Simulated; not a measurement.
# Ho4Te4Cu4Cr4, RPBE: a self-consistent calculation at fixed positions

Program: an electronic-structure code (development build), plane waves with its own PAW datasets. The cell is a known structure type with other elements put in, at an estimated volume. It was generated, and needn't be a real material.

## Input

Lengths are in Å, energies in eV and positions fractional. Keys for the starting density, mixing and convergence are left out.

```yaml
crystal:
  lattice:
    - [6.200602, 0.0, 0.0]
    - [0.0, 7.416475, 0.0]
    - [-0.626781, 0.0, 7.099902]
  atoms:
    - { symbol: Ho, position: [0.35383, 0.03108, 0.22166] }
    - { symbol: Ho, position: [0.64617, 0.53108, 0.27834] }
    - { symbol: Ho, position: [0.64617, 0.96892, 0.77834] }
    - { symbol: Ho, position: [0.35383, 0.46892, 0.72166] }
    - { symbol: Te, position: [0.12498, 0.39784, 0.27801] }
    - { symbol: Te, position: [0.87502, 0.89784, 0.22199] }
    - { symbol: Te, position: [0.87502, 0.60216, 0.72199] }
    - { symbol: Te, position: [0.12498, 0.10216, 0.77801] }
    - { symbol: Cu, position: [0.06688, 0.66396, 0.04289] }
    - { symbol: Cu, position: [0.93312, 0.16396, 0.45711] }
    - { symbol: Cu, position: [0.93312, 0.33604, 0.95711] }
    - { symbol: Cu, position: [0.06688, 0.83604, 0.54289] }
    - { symbol: Cr, position: [0.59187, 0.27128, 0.00154] }
    - { symbol: Cr, position: [0.40813, 0.77128, 0.49846] }
    - { symbol: Cr, position: [0.40813, 0.72872, 0.99846] }
    - { symbol: Cr, position: [0.59187, 0.22872, 0.50154] }
kpoints:
  mp_grid: { grid: [3, 3, 3], shift: [0.0, 0.5, 0.0] }
magnetization:
  spin_polarized: false
scf:
  occupations: { method: fermi_dirac }
  lower_state_search: "off"
hamiltonian:
  pseudopotentials: { kind: paw }
  xc: rpbe
basis:
  ecutwfc: 420
```

## Result

- Free energy: -113309.7430 eV per cell, -7081.8589 eV per atom (its zero depends on the PAW datasets)
- Energy extrapolated to zero smearing: -113308.4373 eV per cell
- Valence electrons: 280
- k-points at the start of the run: 10
- Spin: not polarised

Electrons near each atom are the smooth valence density's integral over a sphere (radii in Å: Ho 1.40, Te 1.40, Cu 1.40, Cr 1.40). The spheres may overlap, only waves up to 11 Å⁻¹ are summed, and the values aren't ionic charges.

| Atom | Electrons |
|---|---|
| Ho 1 | 19.11 |
| Ho 2 | 19.11 |
| Ho 3 | 19.11 |
| Ho 4 | 19.11 |
| Te 5 | 14.25 |
| Te 6 | 14.25 |
| Te 7 | 14.25 |
| Te 8 | 14.25 |
| Cu 9 | 18.85 |
| Cu 10 | 18.85 |
| Cu 11 | 18.85 |
| Cu 12 | 18.85 |
| Cr 13 | 13.28 |
| Cr 14 | 13.28 |
| Cr 15 | 13.28 |
| Cr 16 | 13.28 |

Long-wave Fourier components of the smooth valence density, as its integral over the cell times exp(-iG·r), in electrons:

| h k l | d, Å | Re | Im |
|---|---|---|---|
| 1 0 0 | 6.177 | 16.4 | 0.00 |
| 0 1 1 | 5.129 | -21.0 | 0.00 |
| 0 1 -1 | 5.129 | -21.0 | 0.00 |
| 1 1 0 | 4.746 | 17.3 | 0.00 |
| 1 -1 0 | 4.746 | -17.3 | 0.00 |
| 1 1 -1 | 4.075 | -6.70 | 0.00 |
| 1 -1 -1 | 4.075 | -6.70 | 0.00 |
| 1 1 1 | 3.828 | -45.6 | 0.00 |
| 1 -1 1 | 3.828 | -45.6 | 0.00 |
| 0 2 0 | 3.708 | -1.24 | 0.00 |
| 0 0 2 | 3.550 | -1.82 | 0.00 |
| 0 2 1 | 3.287 | 2.54 | 0.00 |
| 0 2 -1 | 3.287 | -2.54 | 0.00 |
| 0 1 2 | 3.202 | 30.0 | 0.00 |

This state isn't known to be the ground state.
